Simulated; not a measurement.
# Cl6Lu2, a composed functional: a self-consistent calculation at fixed positions

Program: an electronic-structure code (development build), plane waves with its own PAW datasets. The cell is a known structure type with other elements put in, at an estimated volume. It was generated, and needn't be a real material.

## Input

Lengths are in Å, energies in eV and positions fractional. Keys for the starting density, mixing and convergence are left out.

```yaml
crystal:
  lattice:
    - [6.361857, 0.0, 0.0]
    - [-3.180928, 5.509534, 0.0]
    - [0.0, 0.0, 5.871604]
  atoms:
    - { symbol: Cl, position: [0.31, 0.0, 0.25] }
    - { symbol: Cl, position: [0.31, 0.31, 0.75] }
    - { symbol: Cl, position: [0.0, 0.31, 0.25] }
    - { symbol: Cl, position: [0.69, 0.0, 0.75] }
    - { symbol: Cl, position: [0.69, 0.69, 0.25] }
    - { symbol: Cl, position: [0.0, 0.69, 0.75] }
    - { symbol: Lu, position: [0.0, 0.0, 0.0] }
    - { symbol: Lu, position: [0.0, 0.0, 0.5] }
kpoints:
  mp_grid: { grid: [3, 3, 3], shift: [0.0, 0.0, 0.0] }
magnetization:
  spin_polarized: false
scf:
  occupations: { method: fermi_dirac, width: 0.0836 }
  lower_state_search: "off"
hamiltonian:
  pseudopotentials: { kind: paw }
  xc: { exchange: r2scan, correlation: pbesol }
basis:
  ecutwfc: 500
```

## Result

- Free energy: -36048.7192 eV per cell, -4506.0899 eV per atom (its zero depends on the PAW datasets)
- Energy extrapolated to zero smearing: -36048.7192 eV per cell
- Valence electrons: 92
- k-points at the start of the run: 6
- Spin: not polarised

Electrons near each atom are the smooth valence density's integral over a sphere (radii in Å: Cl 1.28, Lu 1.40). The spheres may overlap, only waves up to 11 Å⁻¹ are summed, and the values aren't ionic charges.

| Atom | Electrons |
|---|---|
| Cl 1 | 6.37 |
| Cl 2 | 6.37 |
| Cl 3 | 6.37 |
| Cl 4 | 6.37 |
| Cl 5 | 6.37 |
| Cl 6 | 6.37 |
| Lu 7 | 23.25 |
| Lu 8 | 23.25 |

Long-wave Fourier components of the smooth valence density, as its integral over the cell times exp(-iG·r), in electrons:

| h k l | d, Å | Re | Im |
|---|---|---|---|
| 1 -1 0 | 5.510 | 46.5 | 0.00 |
| 0 1 0 | 5.510 | 46.5 | 0.00 |
| 1 0 0 | 5.510 | 46.5 | 0.00 |
| 2 -1 0 | 3.181 | 24.5 | 0.00 |
| 1 -2 0 | 3.181 | 24.5 | 0.00 |
| 1 1 0 | 3.181 | 24.5 | 0.00 |
| 0 0 2 | 2.936 | 13.3 | 0.00 |
| 1 -2 1 | 2.797 | -16.1 | 0.00 |
| 1 -2 -1 | 2.797 | 16.1 | 0.00 |
| 2 -1 1 | 2.797 | 16.1 | 0.00 |
| 2 -1 -1 | 2.797 | -16.1 | 0.00 |
| 1 1 1 | 2.797 | -16.1 | 0.00 |
| 1 1 -1 | 2.797 | 16.1 | 0.00 |
| 2 -2 0 | 2.755 | 29.6 | 0.00 |

This state isn't known to be the ground state.
